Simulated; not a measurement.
# BHCN, PBE: a self-consistent calculation at fixed positions

Program: an electronic-structure code (development build), plane waves with its own PAW datasets. The cell is a crystal's, with a point defect. It was generated, and needn't be a real material.

## Input

Lengths are in Å, energies in eV and positions fractional. Keys for the starting density, mixing and convergence are left out.

```yaml
crystal:
  lattice:
    - [2.515467, -0.015666, 0.003566]
    - [-0.015507, 2.487519, 0.030173]
    - [0.00506, 0.043252, 3.450294]
  atoms:
    - { symbol: B, position: [0.499612, 0.08728, 0.143978] }
    - { symbol: H, position: [0.984511, 0.952791, 0.841718] }
    - { symbol: C, position: [0.996915, 0.480148, 0.584187] }
    - { symbol: "N", position: [0.550913, 0.459418, 0.373402] }
kpoints:
  mp_grid: { grid: [7, 7, 5], shift: [0.5, 0.5, 0.5] }
magnetization:
  spin_polarized: false
scf:
  occupations: { method: fermi_dirac, width: 0.0227 }
  lower_state_search: "off"
hamiltonian:
  pseudopotentials: { kind: paw }
  xc: pbe
basis:
  ecutwfc: 420
```

## Result

- Free energy: -799.4935 eV per cell, -199.8734 eV per atom (its zero depends on the PAW datasets)
- Energy extrapolated to zero smearing: -799.4930 eV per cell
- Valence electrons: 13
- k-points at the start of the run: 123
- Spin: not polarised

Electrons near each atom are the smooth valence density's integral over a sphere (radii in Å: B 1.15, H 0.66, C 1.06, N 1.02). The spheres may overlap, only waves up to 11 Å⁻¹ are summed, and the values aren't ionic charges.

| Atom | Electrons |
|---|---|
| B 1 | 4.16 |
| H 2 | 0.68 |
| C 3 | 4.46 |
| N 4 | 5.88 |

Long-wave Fourier components of the smooth valence density, as the integral over the cell of the density times exp(-iG·r), in electrons:

| h k l | d, Å | Re | Im |
|---|---|---|---|
| 0 0 1 | 3.450 | -3.25 | -1.86 |
| 1 0 0 | 2.515 | -1.30 | 0.98 |
| 0 1 0 | 2.487 | -3.13 | -1.28 |
| 0 1 1 | 2.041 | 2.27 | 1.21 |
| 1 0 1 | 2.035 | 0.74 | 2.57 |
| 1 0 -1 | 2.029 | -0.23 | -3.51 |
| 0 1 -1 | 1.994 | 3.55 | -0.41 |
| 1 -1 0 | 1.780 | 0.56 | -1.20 |
| 1 1 0 | 1.758 | 0.89 | 0.12 |
| 0 0 2 | 1.725 | 0.01 | 0.92 |
| 1 -1 -1 | 1.592 | 0.48 | 1.33 |
| 1 1 1 | 1.579 | -0.35 | -0.85 |
| 1 -1 1 | 1.572 | -0.88 | -0.43 |
| 1 1 -1 | 1.554 | -0.39 | 1.23 |

This state isn't known to be the ground state.
